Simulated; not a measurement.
# Bi4La2Au2, r2SCAN: a self-consistent calculation at fixed positions

Program: an electronic-structure code (development build), plane waves with its own PAW datasets. The cell is strained, with displaced atoms. It was generated, and needn't be a real material.

## Input

Lengths are in Å, energies in eV and positions fractional. Keys for the starting density, mixing and convergence are left out.

```yaml
crystal:
  lattice:
    - [4.696077, -0.035508, -0.061982]
    - [-0.035508, 4.719635, -0.018112]
    - [-0.133215, -0.038927, 9.845348]
  atoms:
    - { symbol: Bi, position: [0.185949, 0.235738, 0.80573] }
    - { symbol: Bi, position: [0.750061, 0.803098, 0.172358] }
    - { symbol: La, position: [0.736566, 0.718473, 0.738789] }
    - { symbol: La, position: [0.274814, 0.217574, 0.228893] }
    - { symbol: Bi, position: [0.761528, 0.31647, 0.520237] }
    - { symbol: Bi, position: [0.297031, 0.766871, 0.503747] }
    - { symbol: Au, position: [0.745837, 0.290816, 0.004972] }
    - { symbol: Au, position: [0.29574, 0.750594, 0.998709] }
kpoints:
  mp_grid: { grid: [4, 4, 2], shift: [0.5, 0.5, 0.5] }
magnetization:
  spin_polarized: false
scf:
  occupations: { method: fermi_dirac }
  lower_state_search: "off"
hamiltonian:
  pseudopotentials: { kind: paw }
  xc: r2scan
basis:
  ecutwfc: 500
```

## Result

- Free energy: -88504.7283 eV per cell, -11063.0910 eV per atom (its zero depends on the PAW datasets)
- Energy extrapolated to zero smearing: -88504.6735 eV per cell
- Valence electrons: 120
- k-points at the start of the run: 16
- Spin: not polarised

Electrons near each atom are the smooth valence density's integral over a sphere (radii in Å: Bi 1.40, La 1.40, Au 1.40). The spheres may overlap, only waves up to 11 Å⁻¹ are summed, and the values aren't ionic charges.

| Atom | Electrons |
|---|---|
| Bi 1 | 12.94 |
| Bi 2 | 13.01 |
| La 3 | 8.32 |
| La 4 | 8.21 |
| Bi 5 | 12.98 |
| Bi 6 | 12.94 |
| Au 7 | 17.90 |
| Au 8 | 17.90 |

Long-wave Fourier components of the smooth valence density, as its integral over the cell times exp(-iG·r), in electrons:

| h k l | d, Å | Re | Im |
|---|---|---|---|
| 0 0 1 | 9.842 | 20.3 | 2.56 |
| 0 0 2 | 4.921 | 24.8 | -9.19 |
| 0 1 0 | 4.719 | -2.50 | 0.89 |
| 1 0 0 | 4.694 | -4.51 | 2.08 |
| 1 0 -1 | 4.282 | -6.51 | -3.79 |
| 0 1 -1 | 4.269 | -5.26 | 4.52 |
| 0 1 1 | 4.242 | 8.66 | -5.83 |
| 1 0 1 | 4.194 | 4.74 | 4.87 |
| 1 0 -2 | 3.443 | -22.8 | -0.81 |
| 0 1 -2 | 3.420 | -17.7 | 4.25 |
| 0 1 2 | 3.392 | 1.48 | 2.42 |
| 1 -1 0 | 3.354 | -16.0 | 2.04 |
| 1 0 2 | 3.352 | 7.34 | 4.12 |
| 1 1 0 | 3.303 | 15.4 | -16.9 |

This state isn't known to be the ground state.
